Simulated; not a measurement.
# Li6P2O8, a composed functional: a self-consistent calculation at fixed positions

Program: an electronic-structure code (development build), plane waves with its own PAW datasets. The cell matches entry 9012500 of the Crystallography Open Database, at 1.048 times its volume per atom.

## Input

Lengths are in Å, energies in eV and positions fractional. Keys for the starting density, mixing and convergence are left out.

```yaml
crystal:
  lattice:
    - [6.21186759, 0.0, 0.0]
    - [0.0, 5.32239723, 0.0]
    - [0.0, 0.0, 4.93231429]
  atoms:
    - { symbol: Li, position: [0.2481, 0.3277, 0.986] }
    - { symbol: Li, position: [0.2519, 0.6723, 0.486] }
    - { symbol: Li, position: [0.7519, 0.3277, 0.986] }
    - { symbol: Li, position: [0.7481, 0.6723, 0.486] }
    - { symbol: Li, position: [0.5, 0.8428, 0.9893] }
    - { symbol: Li, position: [0.0, 0.1572, 0.4893] }
    - { symbol: P, position: [0.0, 0.8243, 0.0] }
    - { symbol: P, position: [0.5, 0.1757, 0.5] }
    - { symbol: O, position: [0.20777, 0.68676, 0.8961] }
    - { symbol: O, position: [0.29223, 0.31324, 0.3961] }
    - { symbol: O, position: [0.79223, 0.68676, 0.8961] }
    - { symbol: O, position: [0.70777, 0.31324, 0.3961] }
    - { symbol: O, position: [0.0, 0.1052, 0.9004] }
    - { symbol: O, position: [0.5, 0.8948, 0.4004] }
    - { symbol: O, position: [0.5, 0.1814, 0.8172] }
    - { symbol: O, position: [0.0, 0.8186, 0.3172] }
kpoints:
  mp_grid: { grid: [3, 4, 4], shift: [0.5, 0.0, 0.5] }
magnetization:
  spin_polarized: false
scf:
  occupations: { method: fermi_dirac }
  lower_state_search: "off"
hamiltonian:
  pseudopotentials: { kind: paw }
  xc: { exchange: { rpw86: 0.65, slater: 0.35 }, correlation: vwn5 }
total_charge: -2
basis:
  ecutwfc: 420
```

## Result

- Free energy: -7343.1519 eV per cell, -458.9470 eV per atom (its zero depends on the PAW datasets)
- Energy extrapolated to zero smearing: -7343.0907 eV per cell
- Valence electrons: 78
- k-points at the start of the run: 12
- Spin: not polarised

Electrons near each atom are the smooth valence density's integral over a sphere (radii in Å: Li 1.40, P 1.39, O 0.95). The spheres may overlap, only waves up to 11 Å⁻¹ are summed, and the values aren't ionic charges.

| Atom | Electrons |
|---|---|
| Li 1 | 3.63 |
| Li 2 | 3.63 |
| Li 3 | 3.63 |
| Li 4 | 3.63 |
| Li 5 | 3.41 |
| Li 6 | 3.41 |
| P 7 | 9.34 |
| P 8 | 9.34 |
| O 9 | 5.93 |
| O 10 | 5.93 |
| O 11 | 5.93 |
| O 12 | 5.93 |
| O 13 | 5.93 |
| O 14 | 5.93 |
| O 15 | 5.96 |
| O 16 | 5.96 |

Long-wave Fourier components of the smooth valence density, as its integral over the cell times exp(-iG·r), in electrons:

| h k l | d, Å | Re | Im |
|---|---|---|---|
| 0 1 0 | 5.322 | 5.81 | 0.00 |
| 1 1 0 | 4.042 | 0.00 | 8.89 |
| 1 -1 0 | 4.042 | 0.00 | -8.89 |
| 1 0 1 | 3.863 | 8.98 | -0.37 |
| 1 0 -1 | 3.863 | 8.98 | 0.37 |
| 0 1 1 | 3.618 | 1.06 | 5.98 |
| 0 1 -1 | 3.618 | -1.06 | 5.98 |
| 1 1 1 | 3.126 | 2.24 | -0.54 |
| 1 1 -1 | 3.126 | 2.24 | 0.54 |
| 1 -1 1 | 3.126 | 2.24 | -0.54 |
| 1 -1 -1 | 3.126 | 2.24 | 0.54 |
| 2 0 0 | 3.106 | 2.09 | 0.00 |
| 2 1 0 | 2.683 | 22.1 | 0.00 |
| 2 -1 0 | 2.683 | 22.1 | 0.00 |

This state isn't known to be the ground state.
